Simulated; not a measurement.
# Ba2CoO6W, r2SCAN: a self-consistent calculation at fixed positions

Program: an electronic-structure code (development build), plane waves with its own PAW datasets. The cell matches entry 1534374 of the Crystallography Open Database, at 0.961 times its volume per atom.

## Input

Lengths are in Å, energies in eV and positions fractional. Keys for the starting density, mixing and convergence are left out.

```yaml
crystal:
  lattice:
    - [0.0, 3.99749963, 3.99749963]
    - [3.99749963, 0.0, 3.99749963]
    - [3.99749963, 3.99749963, 0.0]
  atoms:
    - { symbol: Ba, position: [0.25, 0.25, 0.25] }
    - { symbol: Ba, position: [0.75, 0.75, 0.75] }
    - { symbol: Co, position: [0.0, 0.0, 0.0] }
    - { symbol: O, position: [0.738, 0.262, 0.262] }
    - { symbol: O, position: [0.262, 0.738, 0.262] }
    - { symbol: O, position: [0.262, 0.738, 0.738] }
    - { symbol: O, position: [0.738, 0.262, 0.738] }
    - { symbol: O, position: [0.262, 0.262, 0.738] }
    - { symbol: O, position: [0.738, 0.738, 0.262] }
    - { symbol: W, position: [0.5, 0.5, 0.5] }
kpoints:
  mp_grid: { grid: [4, 4, 4], shift: [0.0, 0.0, 0.0] }
magnetization:
  spin_polarized: false
scf:
  occupations: { method: methfessel_paxton, width: 0.0976 }
  lower_state_search: "off"
hamiltonian:
  pseudopotentials: { kind: paw }
  xc: r2scan
basis:
  ecutwfc: 500
```

## Result

- Free energy: -30878.2874 eV per cell, -3087.8287 eV per atom (its zero depends on the PAW datasets)
- Energy extrapolated to zero smearing: -30878.2878 eV per cell
- Valence electrons: 87
- k-points at the start of the run: 8
- Spin: not polarised

Electrons near each atom are the smooth valence density's integral over a sphere (radii in Å: Ba 1.40, Co 1.39, O 0.95, W 1.40). The spheres may overlap, only waves up to 11 Å⁻¹ are summed, and the values aren't ionic charges.

| Atom | Electrons |
|---|---|
| Ba 1 | 7.42 |
| Ba 2 | 7.42 |
| Co 3 | 16.58 |
| O 4 | 5.79 |
| O 5 | 5.79 |
| O 6 | 5.79 |
| O 7 | 5.79 |
| O 8 | 5.79 |
| O 9 | 5.79 |
| W 10 | 13.68 |

Long-wave Fourier components of the smooth valence density, as its integral over the cell times exp(-iG·r), in electrons:

| h k l | d, Å | Re | Im |
|---|---|---|---|
| 0 1 0 | 4.616 | 2.11 | 0.00 |
| 1 0 0 | 4.616 | 2.11 | 0.00 |
| 1 1 1 | 4.616 | 2.11 | 0.00 |
| 0 0 1 | 4.616 | 2.11 | 0.00 |
| 0 1 1 | 3.998 | 23.2 | 0.00 |
| 1 0 1 | 3.998 | 23.2 | 0.00 |
| 1 1 0 | 3.998 | 23.2 | 0.00 |
| 1 1 2 | 2.827 | 16.3 | 0.00 |
| 1 2 1 | 2.827 | 16.3 | 0.00 |
| 1 -1 0 | 2.827 | 16.3 | 0.00 |
| 2 1 1 | 2.827 | 16.3 | 0.00 |
| 0 1 -1 | 2.827 | 16.3 | 0.00 |
| 1 0 -1 | 2.827 | 16.3 | 0.00 |
| 0 1 2 | 2.411 | 6.24 | 0.00 |

This state isn't known to be the ground state.
